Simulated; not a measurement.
# Eu4Ag4, PBE: a self-consistent calculation at fixed positions

Program: an electronic-structure code (development build), plane waves with its own PAW datasets. The cell is strained, with displaced atoms. It was generated, and needn't be a real material.

## Input

Lengths are in Å, energies in eV and positions fractional. Keys for the starting density, mixing and convergence are left out.

```yaml
crystal:
  lattice:
    - [8.077648, -0.038489, -0.04893]
    - [-0.022815, 4.784366, 0.053169]
    - [-0.038099, 0.069843, 6.338628]
  atoms:
    - { symbol: Eu, position: [0.166548, 0.280455, 0.110669] }
    - { symbol: Eu, position: [0.334367, 0.751327, 0.587034] }
    - { symbol: Eu, position: [0.659965, 0.285931, 0.324909] }
    - { symbol: Eu, position: [0.831882, 0.731309, 0.873385] }
    - { symbol: Ag, position: [0.044381, 0.249674, 0.612446] }
    - { symbol: Ag, position: [0.427145, 0.756832, 0.108638] }
    - { symbol: Ag, position: [0.562961, 0.255778, 0.860287] }
    - { symbol: Ag, position: [0.929869, 0.75842, 0.378148] }
kpoints:
  mp_grid: { grid: [3, 4, 3], shift: [0.5, 0.0, 0.5] }
magnetization:
  spin_polarized: false
scf:
  occupations: { method: fermi_dirac }
  lower_state_search: "off"
hamiltonian:
  pseudopotentials: { kind: paw }
  xc: pbe
basis:
  ecutwfc: 420
```

## Result

- Free energy: -65403.0156 eV per cell, -8175.3770 eV per atom (its zero depends on the PAW datasets)
- Energy extrapolated to zero smearing: -65401.1659 eV per cell
- Valence electrons: 144
- k-points at the start of the run: 19
- Spin: not polarised

Electrons near each atom are the smooth valence density's integral over a sphere (radii in Å: Eu 1.40, Ag 1.40). The spheres may overlap, only waves up to 11 Å⁻¹ are summed, and the values aren't ionic charges.

| Atom | Electrons |
|---|---|
| Eu 1 | 14.65 |
| Eu 2 | 14.64 |
| Eu 3 | 14.67 |
| Eu 4 | 14.66 |
| Ag 5 | 18.02 |
| Ag 6 | 18.05 |
| Ag 7 | 18.03 |
| Ag 8 | 18.03 |

Long-wave Fourier components of the smooth valence density, as its integral over the cell times exp(-iG·r), in electrons:

| h k l | d, Å | Re | Im |
|---|---|---|---|
| 1 0 0 | 8.077 | 0.07 | 1.49 |
| 0 0 1 | 6.337 | 1.18 | -2.71 |
| 1 0 -1 | 5.015 | -23.4 | -0.08 |
| 1 0 1 | 4.957 | -26.0 | 1.71 |
| 0 1 0 | 4.783 | -5.87 | 0.44 |
| 1 -1 0 | 4.133 | -1.32 | -1.47 |
| 1 1 0 | 4.099 | 1.80 | -2.09 |
| 2 0 0 | 4.038 | 18.9 | 4.36 |
| 0 1 1 | 3.859 | 6.75 | -1.37 |
| 0 1 -1 | 3.778 | -10.7 | -4.28 |
| 1 -1 -1 | 3.502 | 7.88 | -1.64 |
| 1 1 1 | 3.462 | -11.8 | -0.30 |
| 2 0 -1 | 3.424 | -4.58 | -8.68 |
| 1 -1 1 | 3.422 | 7.70 | 0.94 |

This state isn't known to be the ground state.
